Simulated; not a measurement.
# CaPt2, PBE: a self-consistent calculation at fixed positions

Program: an electronic-structure code (development build), plane waves with its own PAW datasets. The cell is a known structure type with other elements put in, at an estimated volume. It was generated, and needn't be a real material.

## Input

Lengths are in Å, energies in eV and positions fractional. Keys for the starting density, mixing and convergence are left out.

```yaml
crystal:
  lattice:
    - [0.0, 2.959647, 2.959647]
    - [2.959647, 0.0, 2.959647]
    - [2.959647, 2.959647, 0.0]
  atoms:
    - { symbol: Ca, position: [0.0, 0.0, 0.0] }
    - { symbol: Pt, position: [0.25, 0.25, 0.25] }
    - { symbol: Pt, position: [0.75, 0.75, 0.75] }
kpoints:
  mp_grid: { grid: [5, 5, 5], shift: [0.0, 0.0, 0.0] }
magnetization:
  spin_polarized: false
scf:
  occupations: { method: fermi_dirac }
  lower_state_search: "off"
hamiltonian:
  pseudopotentials: { kind: paw }
  xc: pbe
basis:
  ecutwfc: 420
```

## Result

- Free energy: -26861.7045 eV per cell, -8953.9015 eV per atom (its zero depends on the PAW datasets)
- Energy extrapolated to zero smearing: -26861.6867 eV per cell
- Valence electrons: 46
- k-points at the start of the run: 10
- Spin: not polarised

Electrons near each atom are the smooth valence density's integral over a sphere (radii in Å: Ca 1.40, Pt 1.40). The spheres may overlap, only waves up to 11 Å⁻¹ are summed, and the values aren't ionic charges.

| Atom | Electrons |
|---|---|
| Ca 1 | 9.49 |
| Pt 2 | 17.08 |
| Pt 3 | 17.08 |

Long-wave Fourier components of the smooth valence density, as its integral over the cell times exp(-iG·r), in electrons:

| h k l | d, Å | Re | Im |
|---|---|---|---|
| 0 1 0 | 3.417 | 6.30 | 0.00 |
| 1 0 0 | 3.417 | 6.30 | 0.00 |
| 0 0 1 | 3.417 | 6.30 | 0.00 |
| 1 1 1 | 3.417 | 6.30 | 0.00 |
| 0 1 1 | 2.960 | -15.8 | 0.00 |
| 1 0 1 | 2.960 | -15.8 | 0.00 |
| 1 1 0 | 2.960 | -15.8 | 0.00 |
| 0 1 -1 | 2.093 | 17.7 | 0.00 |
| 1 0 -1 | 2.093 | 17.7 | 0.00 |
| 1 1 2 | 2.093 | 17.7 | 0.00 |
| 1 2 1 | 2.093 | 17.7 | 0.00 |
| 1 -1 0 | 2.093 | 17.7 | 0.00 |
| 2 1 1 | 2.093 | 17.7 | 0.00 |
| 0 2 1 | 1.785 | 2.91 | 0.00 |

This state isn't known to be the ground state.
